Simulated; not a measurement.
# Sr2MoFeO6, r2SCAN: a self-consistent calculation at fixed positions

Program: an electronic-structure code (development build), plane waves with its own PAW datasets. The cell is strained, with displaced atoms. It was generated, and needn't be a real material. It carries a charge of +2 e.

## Input

Lengths are in Å, energies in eV and positions fractional. Keys for the starting density, mixing and convergence are left out.

```yaml
crystal:
  lattice:
    - [0.047104, 5.811409, 0.01556]
    - [5.587627, 0.047104, 0.050669]
    - [2.781417, 2.918218, -3.831385]
  atoms:
    - { symbol: Sr, position: [0.757495, 0.247492, 0.49161] }
    - { symbol: Sr, position: [0.2502, 0.751146, 0.493131] }
    - { symbol: Mo, position: [0.494718, 0.512442, 0.994184] }
    - { symbol: Fe, position: [0.994538, 0.995694, 0.001452] }
    - { symbol: O, position: [0.226412, 0.213195, 0.529424] }
    - { symbol: O, position: [0.771603, 0.763962, 0.466169] }
    - { symbol: O, position: [0.257771, 0.252846, 0.995013] }
    - { symbol: O, position: [0.233253, 0.741417, 0.013792] }
    - { symbol: O, position: [0.753073, 0.749212, 0.982903] }
    - { symbol: O, position: [0.766869, 0.25468, 0.984142] }
kpoints:
  mp_grid: { grid: [4, 4, 5], shift: [0.0, 0.5, 0.0] }
magnetization:
  spin_polarized: true
  magnetic_field: -25.77
scf:
  occupations: { method: fermi_dirac }
hamiltonian:
  pseudopotentials: { kind: paw }
  xc: r2scan
total_charge: 2
basis:
  ecutwfc: 500
```

## Result

- Free energy: -20005.6526 eV per cell, -2000.5653 eV per atom (its zero depends on the PAW datasets)
- Energy extrapolated to zero smearing: -20005.6356 eV per cell
- Valence electrons: 84
- k-points at the start of the run: 40
- Spin: collinear
- Total spin moment of the cell: about -4.0 μB

Electrons near each atom are the smooth valence density's integral over a sphere (radii in Å: Sr 1.40, Mo 1.40, Fe 1.40, O 0.95). The spheres may overlap, only waves up to 11 Å⁻¹ are summed, and the values aren't ionic charges. The spin moments are the program's own, from other spheres that don't overlap.

| Atom | Electrons | Spin moment, μB |
|---|---|---|
| Sr 1 | 7.93 | 0.00 |
| Sr 2 | 7.93 | 0.00 |
| Mo 3 | 12.66 | -0.02 |
| Fe 4 | 16.33 | -3.10 |
| O 5 | 5.65 | -0.07 |
| O 6 | 5.67 | -0.08 |
| O 7 | 5.61 | -0.09 |
| O 8 | 5.64 | -0.05 |
| O 9 | 5.63 | -0.09 |
| O 10 | 5.60 | -0.09 |

Long-wave Fourier components of the smooth valence density, as the integral over the cell of the density times exp(-iG·r), in electrons:

| h k l | d, Å | Re | Im |
|---|---|---|---|
| 1 0 0 | 4.656 | 5.89 | 0.13 |
| 1 0 1 | 4.633 | 3.02 | -0.36 |
| 0 1 0 | 4.567 | 4.41 | 1.20 |
| 0 1 1 | 4.489 | 3.35 | 0.61 |
| 1 1 1 | 4.061 | 19.9 | 1.07 |
| 1 -1 0 | 3.994 | 19.9 | 0.68 |
| 0 0 1 | 3.864 | 19.9 | 0.28 |
| 2 0 1 | 2.905 | 18.1 | 1.57 |
| 1 1 0 | 2.823 | 17.9 | -0.02 |
| 0 2 1 | 2.793 | 17.2 | 0.69 |
| 1 -1 1 | 2.790 | 17.5 | 2.03 |
| 1 1 2 | 2.776 | 17.4 | -0.23 |
| 1 -1 -1 | 2.764 | 17.4 | 0.08 |
| 2 1 1 | 2.470 | 7.43 | 0.91 |

This state isn't known to be the ground state.
